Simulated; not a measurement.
# MgF2, r2SCAN: a self-consistent calculation at fixed positions

Program: an electronic-structure code (development build), plane waves with its own PAW datasets. The cell is a crystal's, with a point defect. It was generated, and needn't be a real material.

## Input

Lengths are in Å, energies in eV and positions fractional. Keys for the starting density, mixing and convergence are left out.

```yaml
crystal:
  lattice:
    - [0.016592, 2.430369, 2.404173]
    - [2.419032, 0.016725, 2.404039]
    - [2.436619, 2.447823, -0.000862]
  atoms:
    - { symbol: Mg, position: [0.026803, 0.016681, 0.950176] }
    - { symbol: F, position: [0.255652, 0.271285, 0.230908] }
    - { symbol: F, position: [0.737258, 0.743541, 0.785418] }
kpoints:
  mp_grid: { grid: [6, 6, 6], shift: [0.0, 0.5, 0.5] }
magnetization:
  spin_polarized: false
scf:
  occupations: { method: fermi_dirac }
  lower_state_search: "off"
hamiltonian:
  pseudopotentials: { kind: paw }
  xc: r2scan
basis:
  ecutwfc: 500
```

## Result

- Free energy: -3550.9949 eV per cell, -1183.6650 eV per atom (its zero depends on the PAW datasets)
- Energy extrapolated to zero smearing: -3550.9949 eV per cell
- Valence electrons: 24
- k-points at the start of the run: 108
- Spin: not polarised

Electrons near each atom are the smooth valence density's integral over a sphere (radii in Å: Mg 1.40, F 0.96). The spheres may overlap, only waves up to 11 Å⁻¹ are summed, and the values aren't ionic charges.

| Atom | Electrons |
|---|---|
| Mg 1 | 9.64 |
| F 2 | 6.84 |
| F 3 | 6.84 |

Long-wave Fourier components of the smooth valence density, as its integral over the cell times exp(-iG·r), in electrons:

| h k l | d, Å | Re | Im |
|---|---|---|---|
| 0 0 1 | 2.806 | 8.38 | 2.04 |
| 1 1 1 | 2.805 | 6.61 | 0.29 |
| 1 0 0 | 2.779 | 6.15 | -1.17 |
| 0 1 0 | 2.779 | 5.90 | -0.67 |
| 1 0 1 | 2.431 | -3.29 | 1.22 |
| 0 1 1 | 2.419 | -3.33 | 2.30 |
| 1 1 0 | 2.405 | -3.37 | -1.52 |
| 1 1 2 | 1.727 | 11.4 | 0.98 |
| 0 1 -1 | 1.710 | 11.1 | -2.07 |
| 2 1 1 | 1.709 | 11.7 | -1.02 |
| 1 0 -1 | 1.706 | 11.0 | -1.93 |
| 1 2 1 | 1.705 | 11.7 | -1.14 |
| 1 -1 0 | 1.703 | 11.7 | 0.12 |
| 1 0 2 | 1.470 | 2.59 | 2.09 |

This state isn't known to be the ground state.
